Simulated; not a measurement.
# Sb2P2Ca, B3LYP: a self-consistent calculation at fixed positions

Program: an electronic-structure code (development build), plane waves with its own PAW datasets. The cell is a known structure type with other elements put in, at an estimated volume. It was generated, and needn't be a real material.

## Input

Lengths are in Å, energies in eV and positions fractional. Keys for the starting density, mixing and convergence are left out.

```yaml
crystal:
  lattice:
    - [2.200451, 3.811293, 0.0]
    - [-2.200451, 3.811293, 0.0]
    - [0.0, 0.0, 7.450364]
  atoms:
    - { symbol: Sb, position: [0.3333, 0.3334, 0.6318] }
    - { symbol: Sb, position: [0.6667, 0.6666, 0.3682] }
    - { symbol: P, position: [0.3333, 0.3334, 0.2606] }
    - { symbol: P, position: [0.6667, 0.6666, 0.7394] }
    - { symbol: Ca, position: [0.0, 0.0, 0.0] }
kpoints:
  mp_grid: { grid: [3, 3, 2], shift: [0, 0, 0] }
magnetization:
  spin_polarized: false
scf:
  occupations: { method: fermi_dirac, width: 0.0209 }
hamiltonian:
  pseudopotentials: { kind: paw }
  xc: b3lyp
basis:
  ecutwfc: 420
```

## Result

The hybrid ran on the mesh above. Its free energy and density were then corrected to a 5×5×3 mesh, by adding the change that a BLYP run showed between the two meshes.

- Free energy: -16339.6383 eV per cell, -3267.9277 eV per atom (its zero depends on the PAW datasets)
- Valence electrons: 50
- k-points at the start of the run: 8
- Spin: not polarised

Electrons near each atom are the smooth valence density's integral over a sphere (radii in Å: Sb 1.40, P 1.39, Ca 1.40). The spheres may overlap, only waves up to 11 Å⁻¹ are summed, and the values aren't ionic charges.

| Atom | Electrons |
|---|---|
| Sb 1 | 13.13 |
| Sb 2 | 13.13 |
| P 3 | 4.52 |
| P 4 | 4.52 |
| Ca 5 | 8.34 |

Long-wave Fourier components of the smooth valence density, as its integral over the cell times exp(-iG·r), in electrons:

| h k l | d, Å | Re | Im |
|---|---|---|---|
| 0 0 1 | 7.450 | -10.0 | 0.00 |
| 1 0 0 | 3.811 | -6.65 | 0.00 |
| 1 1 0 | 3.811 | -6.65 | 0.00 |
| 0 1 0 | 3.811 | -6.67 | 0.00 |
| 0 0 2 | 3.725 | -0.41 | 0.00 |
| 1 0 1 | 3.393 | 21.3 | 0.00 |
| 1 0 -1 | 3.393 | 4.35 | 0.00 |
| 1 1 1 | 3.393 | 4.35 | 0.00 |
| 1 1 -1 | 3.393 | 21.3 | 0.00 |
| 0 1 1 | 3.393 | 21.3 | 0.00 |
| 0 1 -1 | 3.393 | 4.34 | 0.00 |
| 1 0 2 | 2.664 | -6.44 | 0.00 |
| 1 0 -2 | 2.664 | 20.4 | 0.00 |
| 1 1 2 | 2.664 | 20.4 | 0.00 |

This state isn't known to be the ground state.
